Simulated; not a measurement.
# V2, PBEsol: a self-consistent calculation at fixed positions

Program: an electronic-structure code (development build), plane waves with its own PAW datasets. The cell is a crystal's, with a point defect. It was generated, and needn't be a real material.

## Input

Lengths are in Å, energies in eV and positions fractional. Keys for the starting density, mixing and convergence are left out.

```yaml
crystal:
  lattice:
    - [-4.4e-05, 2.669619, 2.668173]
    - [2.696628, -0.01065, 2.678779]
    - [2.699145, 2.682742, -0.013167]
  atoms:
    - { symbol: V, position: [0.252518, 0.303135, 0.234655] }
    - { symbol: V, position: [0.874306, 0.771093, 0.688458] }
kpoints:
  mp_grid: { grid: [6, 6, 6], shift: [0.0, 0.0, 0.0] }
magnetization:
  spin_polarized: false
scf:
  occupations: { method: cold, width: 0.0642 }
  lower_state_search: "off"
hamiltonian:
  pseudopotentials: { kind: paw }
  xc: pbesol
basis:
  ecutwfc: 420
```

## Result

- Free energy: -5767.3949 eV per cell, -2883.6974 eV per atom (its zero depends on the PAW datasets)
- Energy extrapolated to zero smearing: -5767.3952 eV per cell
- Valence electrons: 26
- k-points at the start of the run: 112
- Spin: not polarised

Electrons near each atom are the smooth valence density's integral over a sphere (radii in Å: V 1.40). The spheres may overlap, only waves up to 11 Å⁻¹ are summed, and the values aren't ionic charges.

| Atom | Electrons |
|---|---|
| V 1 | 12.04 |
| V 2 | 12.04 |

Long-wave Fourier components of the smooth valence density, as its integral over the cell times exp(-iG·r), in electrons:

| h k l | d, Å | Re | Im |
|---|---|---|---|
| 0 0 1 | 3.113 | -2.42 | -0.60 |
| 0 1 0 | 3.109 | -1.68 | 0.40 |
| 1 0 0 | 3.093 | 5.93 | -2.50 |
| 1 1 1 | 3.093 | -2.16 | 0.89 |
| 0 1 1 | 2.698 | -14.7 | -0.12 |
| 1 0 1 | 2.681 | -14.5 | 2.30 |
| 1 1 0 | 2.680 | -11.7 | 8.57 |
| 0 1 -1 | 1.904 | 9.52 | -4.89 |
| 1 1 2 | 1.903 | 10.6 | -1.59 |
| 1 0 -1 | 1.902 | 7.50 | -5.59 |
| 1 -1 0 | 1.901 | 9.46 | -1.58 |
| 1 2 1 | 1.900 | 8.68 | -6.23 |
| 2 1 1 | 1.887 | 6.57 | -6.60 |
| 0 1 2 | 1.627 | 3.17 | 0.81 |

This state isn't known to be the ground state.
